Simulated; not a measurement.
# N2H8F2, r2SCAN: a self-consistent calculation at fixed positions

Program: an electronic-structure code (development build), plane waves with its own PAW datasets. The cell is strained, with displaced atoms. It was generated, and needn't be a real material.

## Input

Lengths are in Å, energies in eV and positions fractional. Keys for the starting density, mixing and convergence are left out.

```yaml
crystal:
  lattice:
    - [4.364839, 0.081644, -0.004616]
    - [-2.111714, 3.818357, -0.148067]
    - [-0.007448, -0.280184, 7.306337]
  atoms:
    - { symbol: "N", position: [0.32109, 0.677229, 0.377079] }
    - { symbol: "N", position: [0.674898, 0.329388, 0.874994] }
    - { symbol: H, position: [0.313424, 0.630515, 0.221641] }
    - { symbol: H, position: [0.68474, 0.339669, 0.730162] }
    - { symbol: H, position: [0.469277, 0.55466, 0.430865] }
    - { symbol: H, position: [0.91487, 0.451465, 0.91463] }
    - { symbol: H, position: [0.468542, 0.890967, 0.42885] }
    - { symbol: H, position: [0.545385, 0.45018, 0.915905] }
    - { symbol: H, position: [0.069795, 0.546039, 0.417323] }
    - { symbol: H, position: [0.531709, 0.076958, 0.93716] }
    - { symbol: F, position: [0.354761, 0.686214, 0.99958] }
    - { symbol: F, position: [0.681545, 0.335038, 0.501497] }
kpoints:
  mp_grid: { grid: [5, 5, 3], shift: [0.5, 0.0, 0.0] }
magnetization:
  spin_polarized: false
scf:
  occupations: { method: fermi_dirac }
  lower_state_search: "off"
hamiltonian:
  pseudopotentials: { kind: paw }
  xc: r2scan
basis:
  ecutwfc: 500
```

## Result

- Free energy: -2520.7283 eV per cell, -210.0607 eV per atom (its zero depends on the PAW datasets)
- Energy extrapolated to zero smearing: -2520.7283 eV per cell
- Valence electrons: 32
- k-points at the start of the run: 38
- Spin: not polarised

Electrons near each atom are the smooth valence density's integral over a sphere (radii in Å: N 1.02, H 0.66, F 0.96). The spheres may overlap, only waves up to 11 Å⁻¹ are summed, and the values aren't ionic charges.

| Atom | Electrons |
|---|---|
| N 1 | 5.68 |
| N 2 | 5.73 |
| H 3 | 0.75 |
| H 4 | 0.87 |
| H 5 | 0.81 |
| H 6 | 1.07 |
| H 7 | 1.20 |
| H 8 | 1.05 |
| H 9 | 0.93 |
| H 10 | 0.79 |
| F 11 | 6.73 |
| F 12 | 6.73 |

Long-wave Fourier components of the smooth valence density, as its integral over the cell times exp(-iG·r), in electrons:

| h k l | d, Å | Re | Im |
|---|---|---|---|
| 0 0 1 | 7.290 | -0.05 | 0.17 |
| 1 0 0 | 3.857 | -11.9 | 0.81 |
| 0 1 0 | 3.849 | -11.5 | 0.49 |
| 1 -1 0 | 3.737 | -13.2 | 0.21 |
| 0 0 2 | 3.645 | 13.2 | 10.5 |
| 0 1 -1 | 3.517 | -5.80 | 4.82 |
| 1 0 -1 | 3.465 | 5.31 | -4.24 |
| 1 -1 1 | 3.377 | 6.50 | 4.64 |
| 1 0 1 | 3.356 | -7.58 | -4.45 |
| 0 1 1 | 3.300 | 6.90 | 4.47 |
| 1 -1 -1 | 3.276 | -5.25 | 4.56 |
| 0 1 -2 | 2.755 | -4.51 | 4.37 |
| 1 0 -2 | 2.702 | -5.74 | 4.07 |
| 1 -1 2 | 2.659 | -5.57 | -4.07 |

This state isn't known to be the ground state.
